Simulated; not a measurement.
# La3Rb3O6, PBE: a self-consistent calculation at fixed positions

Program: an electronic-structure code (development build), plane waves with its own PAW datasets. The cell is a slab in vacuum. It was generated, and needn't be a real material.

## Input

Lengths are in Å, energies in eV and positions fractional. Keys for the starting density, mixing and convergence are left out.

```yaml
crystal:
  lattice:
    - [3.798002, 0.0, 0.0]
    - [-1.900466, 6.739567, 0.0]
    - [0.0, 0.0, 23.50278316]
  atoms:
    - { symbol: La, position: [0.9045, 0.438306, 0.40932928] }
    - { symbol: La, position: [0.340959, 0.353446, 0.54848838] }
    - { symbol: La, position: [0.828581, 0.269602, 0.68889444] }
    - { symbol: Rb, position: [0.162798, 0.965818, 0.33994955] }
    - { symbol: Rb, position: [0.626589, 0.892489, 0.48011975] }
    - { symbol: Rb, position: [0.093376, 0.816924, 0.61820099] }
    - { symbol: O, position: [0.484473, 0.611714, 0.3693605] }
    - { symbol: O, position: [0.942301, 0.530699, 0.51015374] }
    - { symbol: O, position: [0.407197, 0.453599, 0.64659906] }
    - { symbol: O, position: [0.848503, 0.330654, 0.31110556] }
    - { symbol: O, position: [0.304812, 0.247605, 0.44881565] }
    - { symbol: O, position: [0.750327, 0.167298, 0.58809312] }
kpoints:
  mp_grid: { grid: [5, 3, 1], shift: [0.0, 0.0, 0.0] }
magnetization:
  spin_polarized: false
scf:
  occupations: { method: fermi_dirac }
hamiltonian:
  pseudopotentials: { kind: paw }
  xc: pbe
basis:
  ecutwfc: 420
efield:
  axis: 3
  dipole_correction: true
```

## Result

- Free energy: -31964.9830 eV per cell, -2663.7486 eV per atom (its zero depends on the PAW datasets)
- Energy extrapolated to zero smearing: -31964.8168 eV per cell
- Valence electrons: 96
- k-points at the start of the run: 8
- Spin: not polarised

Electrons near each atom are the smooth valence density's integral over a sphere (radii in Å: La 1.40, Rb 1.40, O 0.95). The spheres may overlap, only waves up to 11 Å⁻¹ are summed, and the values aren't ionic charges.

| Atom | Electrons |
|---|---|
| La 1 | 8.30 |
| La 2 | 8.33 |
| La 3 | 8.17 |
| Rb 4 | 7.45 |
| Rb 5 | 7.47 |
| Rb 6 | 7.47 |
| O 7 | 5.50 |
| O 8 | 5.62 |
| O 9 | 5.59 |
| O 10 | 5.32 |
| O 11 | 5.60 |
| O 12 | 5.60 |

Long-wave Fourier components of the smooth valence density, as its integral over the cell times exp(-iG·r), in electrons:

| h k l | d, Å | Re | Im |
|---|---|---|---|
| 0 0 1 | 23.503 | -70.1 | 1.19 |
| 0 0 2 | 11.751 | 17.6 | -0.43 |
| 0 0 3 | 7.834 | 16.0 | -0.15 |
| 0 1 0 | 6.740 | -14.1 | -18.6 |
| 0 1 1 | 6.479 | 16.5 | 11.1 |
| 0 1 -1 | 6.479 | 5.58 | 11.3 |
| 0 0 4 | 5.876 | -14.1 | -0.73 |
| 0 1 2 | 5.846 | -9.58 | -0.21 |
| 0 1 -2 | 5.846 | 0.95 | 2.69 |
| 0 1 3 | 5.109 | -0.04 | 0.53 |
| 0 1 -3 | 5.109 | -1.96 | -7.68 |
| 0 0 5 | 4.701 | -3.24 | 0.53 |
| 0 1 4 | 4.429 | 4.17 | -7.93 |
| 0 1 -4 | 4.429 | 0.23 | 1.29 |

This state isn't known to be the ground state.
